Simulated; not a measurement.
# Sb2Se4O8F2, a composed functional: a self-consistent calculation at fixed positions

Program: an electronic-structure code (development build), plane waves with its own PAW datasets. The cell is a known structure type with other elements put in, at an estimated volume. It was generated, and needn't be a real material.

## Input

Lengths are in Å, energies in eV and positions fractional. Keys for the starting density, mixing and convergence are left out.

```yaml
crystal:
  lattice:
    - [4.974405, 0.0, 0.0]
    - [-1.848338, 6.994173, 0.0]
    - [-0.716339, -0.60713, 7.962439]
  atoms:
    - { symbol: Sb, position: [0.3818, 0.5996, 0.29303] }
    - { symbol: Sb, position: [0.6182, 0.4004, 0.70697] }
    - { symbol: Se, position: [0.024, 0.95, 0.288] }
    - { symbol: Se, position: [0.976, 0.05, 0.712] }
    - { symbol: O, position: [0.35, 0.967, 0.2961] }
    - { symbol: O, position: [0.65, 0.033, 0.7039] }
    - { symbol: F, position: [0.537, 0.249, 0.0955] }
    - { symbol: F, position: [0.463, 0.751, 0.9045] }
    - { symbol: O, position: [0.826, 0.743, 0.2816] }
    - { symbol: O, position: [0.174, 0.257, 0.7184] }
    - { symbol: Se, position: [0.61, 0.172, 0.278] }
    - { symbol: Se, position: [0.39, 0.828, 0.722] }
    - { symbol: O, position: [0.581, 0.346, 0.4222] }
    - { symbol: O, position: [0.419, 0.654, 0.5778] }
    - { symbol: O, position: [0.911, 0.13, 0.293] }
    - { symbol: O, position: [0.089, 0.87, 0.707] }
kpoints:
  mp_grid: { grid: [4, 3, 3], shift: [0.5, 0.5, 0.0] }
magnetization:
  spin_polarized: false
scf:
  occupations: { method: fermi_dirac, width: 0.0221 }
  lower_state_search: "off"
hamiltonian:
  pseudopotentials: { kind: paw }
  xc: { exchange: rpw86, correlation: none }
basis:
  ecutwfc: 420
```

## Result

- Free energy: -40843.9942 eV per cell, -2552.7496 eV per atom (its zero depends on the PAW datasets)
- Energy extrapolated to zero smearing: -40843.9886 eV per cell
- Valence electrons: 156
- k-points at the start of the run: 18
- Spin: not polarised

Electrons near each atom are the smooth valence density's integral over a sphere (radii in Å: Sb 1.40, Se 1.40, O 0.95, F 0.96). The spheres may overlap, only waves up to 11 Å⁻¹ are summed, and the values aren't ionic charges.

| Atom | Electrons |
|---|---|
| Sb 1 | 12.85 |
| Sb 2 | 12.85 |
| Se 3 | 18.65 |
| Se 4 | 18.65 |
| O 5 | 6.08 |
| O 6 | 6.08 |
| F 7 | 6.84 |
| F 8 | 6.84 |
| O 9 | 5.91 |
| O 10 | 5.91 |
| Se 11 | 18.19 |
| Se 12 | 18.19 |
| O 13 | 5.75 |
| O 14 | 5.75 |
| O 15 | 6.26 |
| O 16 | 6.26 |

Long-wave Fourier components of the smooth valence density, as its integral over the cell times exp(-iG·r), in electrons:

| h k l | d, Å | Re | Im |
|---|---|---|---|
| 0 0 1 | 7.962 | -27.0 | 0.00 |
| 0 1 0 | 6.974 | 31.8 | 0.00 |
| 0 1 -1 | 5.456 | 5.29 | 0.00 |
| 0 1 1 | 5.059 | -10.2 | 0.00 |
| 1 0 0 | 4.782 | -24.8 | 0.00 |
| 1 -1 0 | 4.535 | 5.70 | 0.00 |
| 1 0 -1 | 4.306 | -9.59 | 0.00 |
| 1 -1 -1 | 4.030 | 7.76 | 0.00 |
| 0 0 2 | 3.981 | -79.2 | 0.00 |
| 1 0 1 | 3.921 | 6.25 | 0.00 |
| 1 -1 1 | 3.857 | -18.8 | 0.00 |
| 0 1 -2 | 3.577 | -24.8 | 0.00 |
| 1 1 0 | 3.536 | 55.6 | 0.00 |
| 0 2 0 | 3.487 | -4.13 | 0.00 |

This state isn't known to be the ground state.
